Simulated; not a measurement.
# Rb2Sn2Sb2, RPBE with spin-orbit coupling: a self-consistent calculation at fixed positions

Program: an electronic-structure code (development build), plane waves with its own PAW datasets. The cell is a known structure type with other elements put in, at an estimated volume, with no exact symmetry. It was generated, and needn't be a real material.

## Input

Lengths are in Å, energies in eV and positions fractional. Keys for the starting density, mixing and convergence are left out.

```yaml
crystal:
  lattice:
    - [2.24957027, 3.85801699, -0.04477957]
    - [-2.28419165, 3.87800504, -0.00478741]
    - [-0.12081185, -0.08645053, 13.59325921]
  atoms:
    - { symbol: Rb, position: [0.19057, 0.420257, 0.682678] }
    - { symbol: Rb, position: [0.645841, 0.66354, 0.225806] }
    - { symbol: Sn, position: [0.981332, 0.054571, 0.998412] }
    - { symbol: Sn, position: [0.044601, 0.017201, 0.519639] }
    - { symbol: Sb, position: [0.359713, 0.316187, 0.37028] }
    - { symbol: Sb, position: [0.719663, 0.557746, 0.911947] }
kpoints:
  mp_grid: { grid: [5, 5, 2], shift: [0.5, 0.5, 0.5] }
magnetization:
  noncollinear: true
  spin_orbit: true
scf:
  occupations: { method: cold, width: 0.1352 }
hamiltonian:
  pseudopotentials: { kind: paw_fr }
  xc: rpbe
basis:
  ecutwfc: 420
```

## Result

- Free energy: -31608.4063 eV per cell, -5268.0677 eV per atom (its zero depends on the PAW datasets)
- Energy extrapolated to zero smearing: -31608.4055 eV per cell
- Valence electrons: 76
- k-points at the start of the run: 25
- Spin: spinor wavefunctions, with every site's spin moment under 0.01 μB

Electrons near each atom are the smooth valence density's integral over a sphere (radii in Å: Rb 1.40, Sn 1.40, Sb 1.40). The spheres may overlap, only waves up to 11 Å⁻¹ are summed, and the values aren't ionic charges.

| Atom | Electrons |
|---|---|
| Rb 1 | 7.50 |
| Rb 2 | 7.51 |
| Sn 3 | 12.44 |
| Sn 4 | 12.09 |
| Sb 5 | 13.03 |
| Sb 6 | 13.36 |

Long-wave Fourier components of the smooth valence density, as its integral over the cell times exp(-iG·r), in electrons:

| h k l | d, Å | Re | Im |
|---|---|---|---|
| 0 0 1 | 13.591 | 0.33 | -1.82 |
| 0 0 2 | 6.795 | 17.6 | 14.8 |
| 0 0 3 | 4.530 | 11.6 | 11.8 |
| 0 1 0 | 3.926 | -2.92 | -8.25 |
| 1 0 0 | 3.896 | 9.13 | -0.08 |
| 1 1 0 | 3.868 | 5.95 | -8.50 |
| 0 1 1 | 3.781 | -6.35 | 6.95 |
| 1 0 -1 | 3.767 | 4.37 | 10.8 |
| 0 1 -1 | 3.763 | -2.41 | 11.7 |
| 1 1 -1 | 3.733 | -1.15 | -17.7 |
| 1 0 1 | 3.723 | -0.34 | 30.5 |
| 1 1 1 | 3.707 | 8.39 | -14.0 |
| 0 1 2 | 3.413 | 23.6 | -14.7 |
| 1 0 -2 | 3.412 | 22.5 | 13.1 |

This state isn't known to be the ground state.
